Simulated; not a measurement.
# RbNbO3, LDA with spin-orbit coupling: a self-consistent calculation at fixed positions

Program: an electronic-structure code (development build), plane waves with its own PAW datasets. The cell is strained, with displaced atoms. It was generated, and needn't be a real material.

## Input

Lengths are in Å, energies in eV and positions fractional. Keys for the starting density, mixing and convergence are left out.

```yaml
crystal:
  lattice:
    - [-3.96574, -0.000711, -0.002589]
    - [0.001384, -2.894448, 2.913869]
    - [0.002421, 2.894288, 2.913711]
  atoms:
    - { symbol: Rb, position: [0.943109, 0.047655, 0.031369] }
    - { symbol: Nb, position: [0.526964, 0.483492, 0.492601], spin: 1, spin_axis: [0.00059, 0.70474, 0.70947] }
    - { symbol: O, position: [0.959411, 0.512071, 0.449998] }
    - { symbol: O, position: [0.545198, 0.930715, 0.466778] }
    - { symbol: O, position: [0.511209, 0.490483, 0.991399] }
kpoints:
  mp_grid: { grid: [5, 5, 5], shift: [0.0, 0.0, 0.0] }
magnetization:
  noncollinear: true
  spin_orbit: true
scf:
  occupations: { method: fermi_dirac }
hamiltonian:
  pseudopotentials: { kind: paw_fr }
  xc: lda
basis:
  ecutwfc: 420
```

## Result

- Free energy: -9284.3434 eV per cell, -1856.8687 eV per atom (its zero depends on the PAW datasets)
- Energy extrapolated to zero smearing: -9284.3434 eV per cell
- Valence electrons: 40
- k-points at the start of the run: 125
- Spin: spinor wavefunctions, with every site's spin moment under 0.01 μB

Electrons near each atom are the smooth valence density's integral over a sphere (radii in Å: Rb 1.40, Nb 1.40, O 0.95). The spheres may overlap, only waves up to 11 Å⁻¹ are summed, and the values aren't ionic charges.

| Atom | Electrons |
|---|---|
| Rb 1 | 7.64 |
| Nb 2 | 12.39 |
| O 3 | 5.84 |
| O 4 | 5.75 |
| O 5 | 5.69 |

Long-wave Fourier components of the smooth valence density, as the integral over the cell of the density times exp(-iG·r), in electrons:

| h k l | d, Å | Re | Im |
|---|---|---|---|
| 0 1 0 | 4.107 | -8.76 | -0.26 |
| 0 0 1 | 4.107 | -7.75 | -3.93 |
| 1 0 0 | 3.966 | -8.20 | 6.53 |
| 0 1 1 | 2.914 | 6.23 | -3.11 |
| 0 1 -1 | 2.894 | 5.70 | -2.77 |
| 1 0 -1 | 2.854 | 4.63 | -0.62 |
| 1 -1 0 | 2.854 | 6.06 | 1.56 |
| 1 1 0 | 2.852 | 5.96 | -1.78 |
| 1 0 1 | 2.851 | 6.40 | -2.81 |
| 1 -1 -1 | 2.350 | 6.68 | 0.07 |
| 1 1 1 | 2.347 | 8.15 | 2.98 |
| 1 1 -1 | 2.338 | 8.74 | 0.39 |
| 1 -1 1 | 2.337 | 7.47 | 2.46 |
| 0 2 0 | 2.054 | 13.7 | 2.06 |

This state isn't known to be the ground state.
